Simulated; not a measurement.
# Pd4Se8, a composed functional: a self-consistent calculation at fixed positions

Program: an electronic-structure code (development build), plane waves with its own PAW datasets. The cell is a known structure type with other elements put in, at an estimated volume. It was generated, and needn't be a real material.

## Input

Lengths are in Å, energies in eV and positions fractional. Keys for the starting density, mixing and convergence are left out.

```yaml
crystal:
  lattice:
    - [5.925719, 0.0, 0.0]
    - [0.0, 5.925719, 0.0]
    - [0.0, 0.0, 5.925719]
  atoms:
    - { symbol: Pd, position: [0.0, 0.0, 0.0] }
    - { symbol: Pd, position: [0.5, 0.0, 0.5] }
    - { symbol: Pd, position: [0.5, 0.5, 0.0] }
    - { symbol: Pd, position: [0.0, 0.5, 0.5] }
    - { symbol: Se, position: [0.625, 0.625, 0.625] }
    - { symbol: Se, position: [0.875, 0.375, 0.125] }
    - { symbol: Se, position: [0.125, 0.875, 0.375] }
    - { symbol: Se, position: [0.375, 0.125, 0.875] }
    - { symbol: Se, position: [0.375, 0.375, 0.375] }
    - { symbol: Se, position: [0.125, 0.625, 0.875] }
    - { symbol: Se, position: [0.875, 0.125, 0.625] }
    - { symbol: Se, position: [0.625, 0.875, 0.125] }
kpoints:
  mp_grid: { grid: [3, 3, 3], shift: [0.5, 0.5, 0.5] }
magnetization:
  spin_polarized: false
scf:
  occupations: { method: fermi_dirac, width: 0.0557 }
  lower_state_search: "off"
hamiltonian:
  pseudopotentials: { kind: paw }
  xc: { exchange: r2scan, correlation: pbesol }
basis:
  ecutwfc: 500
```

## Result

- Free energy: -71849.5592 eV per cell, -5987.4633 eV per atom (its zero depends on the PAW datasets)
- Energy extrapolated to zero smearing: -71849.5550 eV per cell
- Valence electrons: 200
- k-points at the start of the run: 4
- Spin: not polarised

Electrons near each atom are the smooth valence density's integral over a sphere (radii in Å: Pd 1.40, Se 1.40). The spheres may overlap, only waves up to 11 Å⁻¹ are summed, and the values aren't ionic charges.

| Atom | Electrons |
|---|---|
| Pd 1 | 17.71 |
| Pd 2 | 17.71 |
| Pd 3 | 17.71 |
| Pd 4 | 17.71 |
| Se 5 | 15.20 |
| Se 6 | 15.20 |
| Se 7 | 15.20 |
| Se 8 | 15.20 |
| Se 9 | 15.20 |
| Se 10 | 15.20 |
| Se 11 | 15.20 |
| Se 12 | 15.20 |

Long-wave Fourier components of the smooth valence density, as the integral over the cell of the density times exp(-iG·r), in electrons:

| h k l | d, Å | Re | Im |
|---|---|---|---|
| 1 1 1 | 3.421 | 18.0 | 0.00 |
| 1 1 -1 | 3.421 | 18.0 | 0.00 |
| 1 -1 1 | 3.421 | 18.0 | 0.00 |
| 1 -1 -1 | 3.421 | 18.0 | 0.00 |
| 0 0 2 | 2.963 | 46.1 | 0.00 |
| 0 2 0 | 2.963 | 46.1 | 0.00 |
| 2 0 0 | 2.963 | 46.1 | 0.00 |
| 0 2 1 | 2.650 | 56.3 | 0.00 |
| 0 2 -1 | 2.650 | -56.3 | 0.00 |
| 1 0 2 | 2.650 | 56.3 | 0.00 |
| 1 0 -2 | 2.650 | -56.3 | 0.00 |
| 2 1 0 | 2.650 | 56.3 | 0.00 |
| 2 -1 0 | 2.650 | -56.3 | 0.00 |
| 1 2 1 | 2.419 | -37.1 | 0.00 |

This state isn't known to be the ground state.
